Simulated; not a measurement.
# Yb2Si2O7, PBE: a self-consistent calculation at fixed positions

Program: an electronic-structure code (development build), plane waves with its own PAW datasets. The cell is strained, with displaced atoms. It was generated, and needn't be a real material.

## Input

Lengths are in Å, energies in eV and positions fractional. Keys for the starting density, mixing and convergence are left out.

```yaml
crystal:
  lattice:
    - [3.3881, 4.474071, -0.015336]
    - [3.493965, -4.555209, -0.021416]
    - [1.023907, -0.014929, -4.759299]
  atoms:
    - { symbol: Yb, position: [0.269873, 0.698427, 0.016112] }
    - { symbol: Yb, position: [0.701997, 0.311038, 0.986007] }
    - { symbol: Si, position: [0.19938, 0.205802, 0.56998] }
    - { symbol: Si, position: [0.793766, 0.7876, 0.426209] }
    - { symbol: O, position: [0.977094, 0.002057, 0.554573] }
    - { symbol: O, position: [0.427436, 0.416565, 0.291104] }
    - { symbol: O, position: [0.58579, 0.569259, 0.738465] }
    - { symbol: O, position: [0.368654, 0.079877, 0.786494] }
    - { symbol: O, position: [0.915284, 0.623719, 0.195634] }
    - { symbol: O, position: [0.63272, 0.900977, 0.18013] }
    - { symbol: O, position: [0.07874, 0.394454, 0.760383] }
kpoints:
  mp_grid: { grid: [4, 4, 4], shift: [0.0, 0.5, 0.0] }
magnetization:
  spin_polarized: false
scf:
  occupations: { method: fermi_dirac }
  lower_state_search: "off"
hamiltonian:
  pseudopotentials: { kind: paw }
  xc: pbe
basis:
  ecutwfc: 420
```

## Result

- Free energy: -32844.7567 eV per cell, -2985.8870 eV per atom (its zero depends on the PAW datasets)
- Energy extrapolated to zero smearing: -32844.4808 eV per cell
- Valence electrons: 98
- k-points at the start of the run: 32
- Spin: not polarised

Electrons near each atom are the smooth valence density's integral over a sphere (radii in Å: Yb 1.40, Si 1.40, O 0.95). The spheres may overlap, only waves up to 11 Å⁻¹ are summed, and the values aren't ionic charges.

| Atom | Electrons |
|---|---|
| Yb 1 | 22.23 |
| Yb 2 | 22.21 |
| Si 3 | 6.62 |
| Si 4 | 5.50 |
| O 5 | 6.06 |
| O 6 | 5.69 |
| O 7 | 5.70 |
| O 8 | 5.78 |
| O 9 | 5.84 |
| O 10 | 5.73 |
| O 11 | 5.79 |

Long-wave Fourier components of the smooth valence density, as its integral over the cell times exp(-iG·r), in electrons:

| h k l | d, Å | Re | Im |
|---|---|---|---|
| 0 1 0 | 5.450 | -16.5 | 0.95 |
| 1 0 0 | 5.332 | -9.56 | 0.66 |
| 0 0 1 | 4.754 | 34.9 | 2.45 |
| 1 -1 0 | 4.514 | -18.3 | -4.10 |
| 0 1 1 | 3.941 | -3.75 | 4.14 |
| 1 0 1 | 3.893 | -7.38 | 2.19 |
| 1 1 0 | 3.360 | 23.5 | 2.43 |
| 0 1 -1 | 3.307 | -24.9 | 1.20 |
| 1 0 -1 | 3.282 | -15.6 | -1.04 |
| 1 -1 -1 | 3.275 | -39.3 | -5.01 |
| 1 -1 1 | 3.271 | -35.8 | -3.56 |
| 1 1 1 | 3.073 | 36.7 | 2.13 |
| 1 -2 0 | 2.770 | 21.5 | 4.56 |
| 0 2 0 | 2.725 | -10.6 | 1.94 |

This state isn't known to be the ground state.
